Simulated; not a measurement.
# Au4Sn4Rb4, PBE with spin-orbit coupling: a self-consistent calculation at fixed positions

Program: an electronic-structure code (development build), plane waves with its own PAW datasets. The cell is a known structure type with other elements put in, at an estimated volume. It was generated, and needn't be a real material.

## Input

Lengths are in Å, energies in eV and positions fractional. Keys for the starting density, mixing and convergence are left out.

```yaml
crystal:
  lattice:
    - [8.176709, 0.0, 0.0]
    - [0.0, 8.84607, 0.0]
    - [0.0, 0.0, 4.954587]
  atoms:
    - { symbol: Au, position: [0.2067, 0.3697, 0.25] }
    - { symbol: Au, position: [0.7933, 0.6303, 0.75] }
    - { symbol: Au, position: [0.7067, 0.1303, 0.25] }
    - { symbol: Au, position: [0.2933, 0.8697, 0.75] }
    - { symbol: Sn, position: [0.342, 0.0597, 0.25] }
    - { symbol: Sn, position: [0.658, 0.9403, 0.75] }
    - { symbol: Sn, position: [0.842, 0.4403, 0.25] }
    - { symbol: Sn, position: [0.158, 0.5597, 0.75] }
    - { symbol: Rb, position: [0.489, 0.664, 0.25] }
    - { symbol: Rb, position: [0.511, 0.336, 0.75] }
    - { symbol: Rb, position: [0.989, 0.836, 0.25] }
    - { symbol: Rb, position: [0.011, 0.164, 0.75] }
kpoints:
  mp_grid: { grid: [3, 2, 4], shift: [0.5, 0.0, 0.5] }
magnetization:
  noncollinear: true
  spin_orbit: true
scf:
  occupations: { method: fermi_dirac }
hamiltonian:
  pseudopotentials: { kind: paw_fr }
  xc: pbe
basis:
  ecutwfc: 420
```

## Result

- Free energy: -89926.6490 eV per cell, -7493.8874 eV per atom (its zero depends on the PAW datasets)
- Energy extrapolated to zero smearing: -89926.5804 eV per cell
- Valence electrons: 168
- k-points at the start of the run: 8
- Spin: spinor wavefunctions, with every site's spin moment under 0.01 μB

Electrons near each atom are the smooth valence density's integral over a sphere (radii in Å: Au 1.40, Sn 1.40, Rb 1.40). The spheres may overlap, only waves up to 11 Å⁻¹ are summed, and the values aren't ionic charges.

| Atom | Electrons |
|---|---|
| Au 1 | 17.75 |
| Au 2 | 17.75 |
| Au 3 | 17.75 |
| Au 4 | 17.75 |
| Sn 5 | 12.11 |
| Sn 6 | 12.11 |
| Sn 7 | 12.11 |
| Sn 8 | 12.11 |
| Rb 9 | 7.50 |
| Rb 10 | 7.50 |
| Rb 11 | 7.50 |
| Rb 12 | 7.50 |

Long-wave Fourier components of the smooth valence density, as its integral over the cell times exp(-iG·r), in electrons:

| h k l | d, Å | Re | Im |
|---|---|---|---|
| 1 1 0 | 6.005 | -22.0 | 0.00 |
| 1 -1 0 | 6.005 | -22.0 | 0.00 |
| 0 2 0 | 4.423 | 15.4 | 0.00 |
| 0 1 1 | 4.323 | -38.6 | 0.00 |
| 0 1 -1 | 4.323 | 38.6 | 0.00 |
| 2 0 0 | 4.088 | -43.7 | 0.00 |
| 1 2 0 | 3.890 | 30.7 | 0.00 |
| 1 -2 0 | 3.890 | -30.7 | 0.00 |
| 1 1 1 | 3.822 | 7.24 | 0.00 |
| 1 1 -1 | 3.822 | -7.24 | 0.00 |
| 1 -1 1 | 3.822 | 7.24 | 0.00 |
| 1 -1 -1 | 3.822 | -7.24 | 0.00 |
| 2 1 0 | 3.711 | -10.4 | 0.00 |
| 2 -1 0 | 3.711 | 10.4 | 0.00 |

This state isn't known to be the ground state.
